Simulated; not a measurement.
# Cl6Sc2, a composed functional: a self-consistent calculation at fixed positions

Program: an electronic-structure code (development build), plane waves with its own PAW datasets. The cell matches entry 1536702 of the Crystallography Open Database, at 1.018 times its volume per atom.

## Input

Lengths are in Å, energies in eV and positions fractional. Keys for the starting density, mixing and convergence are left out.

```yaml
crystal:
  lattice:
    - [3.210724, 5.56113, 0.0]
    - [-3.210724, 5.56113, 0.0]
    - [0.0, -3.70742, 5.961435]
  atoms:
    - { symbol: Cl, position: [0.082, 0.4153, 0.246] }
    - { symbol: Cl, position: [0.7487, 0.082, 0.246] }
    - { symbol: Cl, position: [0.4153, 0.7487, 0.246] }
    - { symbol: Cl, position: [0.918, 0.5847, 0.754] }
    - { symbol: Cl, position: [0.2513, 0.918, 0.754] }
    - { symbol: Cl, position: [0.5847, 0.2513, 0.754] }
    - { symbol: Sc, position: [0.3333, 0.3333, 0.9999] }
    - { symbol: Sc, position: [0.6667, 0.6667, 0.0001] }
kpoints:
  mp_grid: { grid: [4, 4, 3], shift: [0.5, 0.5, 0.5] }
magnetization:
  spin_polarized: false
scf:
  occupations: { method: fermi_dirac, width: 0.0136 }
  lower_state_search: "off"
hamiltonian:
  pseudopotentials: { kind: paw }
  xc:
    exchange: { pbe: { weight: 1.0, kappa: 0.761, mu: 0.2329 } }
    correlation: { pbe: { weight: 1.0, beta: 0.0793 } }
basis:
  ecutwfc: 420
```

## Result

- Free energy: -10773.9541 eV per cell, -1346.7443 eV per atom (its zero depends on the PAW datasets)
- Energy extrapolated to zero smearing: -10773.9541 eV per cell
- Valence electrons: 64
- k-points at the start of the run: 24
- Spin: not polarised

Electrons near each atom are the smooth valence density's integral over a sphere (radii in Å: Cl 1.28, Sc 1.40). The spheres may overlap, only waves up to 11 Å⁻¹ are summed, and the values aren't ionic charges.

| Atom | Electrons |
|---|---|
| Cl 1 | 6.20 |
| Cl 2 | 6.20 |
| Cl 3 | 6.20 |
| Cl 4 | 6.20 |
| Cl 5 | 6.20 |
| Cl 6 | 6.20 |
| Sc 7 | 9.35 |
| Sc 8 | 9.35 |

Long-wave Fourier components of the smooth valence density, as its integral over the cell times exp(-iG·r), in electrons:

| h k l | d, Å | Re | Im |
|---|---|---|---|
| 0 0 1 | 5.961 | 19.0 | 0.00 |
| 0 1 0 | 5.310 | -8.61 | 0.00 |
| 1 0 0 | 5.310 | -8.61 | 0.00 |
| 1 1 -1 | 5.310 | -8.61 | 0.00 |
| 0 1 -1 | 4.722 | -8.17 | 0.00 |
| 1 0 -1 | 4.722 | -8.17 | 0.00 |
| 1 1 0 | 4.722 | -8.17 | 0.00 |
| 0 1 1 | 3.485 | -6.84 | 0.00 |
| 1 0 1 | 3.485 | -6.84 | 0.00 |
| 1 1 -2 | 3.485 | -6.84 | 0.00 |
| 1 2 -1 | 3.211 | 1.56 | 0.00 |
| 1 -1 0 | 3.211 | 1.56 | 0.00 |
| 2 1 -1 | 3.211 | 1.56 | 0.00 |
| 0 1 -2 | 3.008 | -6.16 | 0.00 |

This state isn't known to be the ground state.
